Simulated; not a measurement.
# SnBaGaH, PBE: a self-consistent calculation at fixed positions

Program: an electronic-structure code (development build), plane waves with its own PAW datasets. The cell is a known structure type with other elements put in, then strained and with its atoms displaced. It was generated, and needn't be a real material.

## Input

Lengths are in Å, energies in eV and positions fractional. Keys for the starting density, mixing and convergence are left out.

```yaml
crystal:
  lattice:
    - [2.156151, 3.755681, -0.103148]
    - [-2.169705, 3.763507, -0.0301]
    - [-0.08746, -0.092108, 5.407289]
  atoms:
    - { symbol: Sn, position: [0.330627, 0.338991, 0.438639] }
    - { symbol: Ba, position: [0.003276, 0.009804, 0.01366] }
    - { symbol: Ga, position: [0.667267, 0.65417, 0.553892] }
    - { symbol: H, position: [0.65188, 0.674325, 0.884194] }
kpoints:
  mp_grid: { grid: [5, 5, 4], shift: [0.5, 0.5, 0.5] }
magnetization:
  spin_polarized: false
scf:
  occupations: { method: fermi_dirac }
  lower_state_search: "off"
hamiltonian:
  pseudopotentials: { kind: paw }
  xc: pbe
basis:
  ecutwfc: 420
```

## Result

- Free energy: -15774.2870 eV per cell, -3943.5717 eV per atom (its zero depends on the PAW datasets)
- Energy extrapolated to zero smearing: -15774.2853 eV per cell
- Valence electrons: 38
- k-points at the start of the run: 50
- Spin: not polarised

Electrons near each atom are the smooth valence density's integral over a sphere (radii in Å: Sn 1.40, Ba 1.40, Ga 1.40, H 0.66). The spheres may overlap, only waves up to 11 Å⁻¹ are summed, and the values aren't ionic charges.

| Atom | Electrons |
|---|---|
| Sn 1 | 12.54 |
| Ba 2 | 7.42 |
| Ga 3 | 12.25 |
| H 4 | 0.67 |

Long-wave Fourier components of the smooth valence density, as its integral over the cell times exp(-iG·r), in electrons:

| h k l | d, Å | Re | Im |
|---|---|---|---|
| 0 0 1 | 5.403 | -14.0 | -0.58 |
| 1 1 0 | 3.758 | -4.72 | -1.72 |
| 0 1 0 | 3.755 | -6.50 | 0.52 |
| 1 0 0 | 3.741 | -5.43 | 0.84 |
| 1 0 -1 | 3.144 | 17.5 | 0.23 |
| 1 1 -1 | 3.137 | 5.00 | 0.53 |
| 0 1 1 | 3.100 | 6.72 | -0.88 |
| 0 1 -1 | 3.067 | 17.9 | 0.24 |
| 1 1 1 | 3.036 | 16.5 | 0.01 |
| 1 0 1 | 3.011 | 5.29 | -0.99 |
| 0 0 2 | 2.701 | 14.7 | -0.01 |
| 1 0 -2 | 2.239 | -10.7 | 1.71 |
| 1 1 -2 | 2.231 | 4.34 | -1.28 |
| 0 1 2 | 2.205 | 2.76 | 1.19 |

This state isn't known to be the ground state.
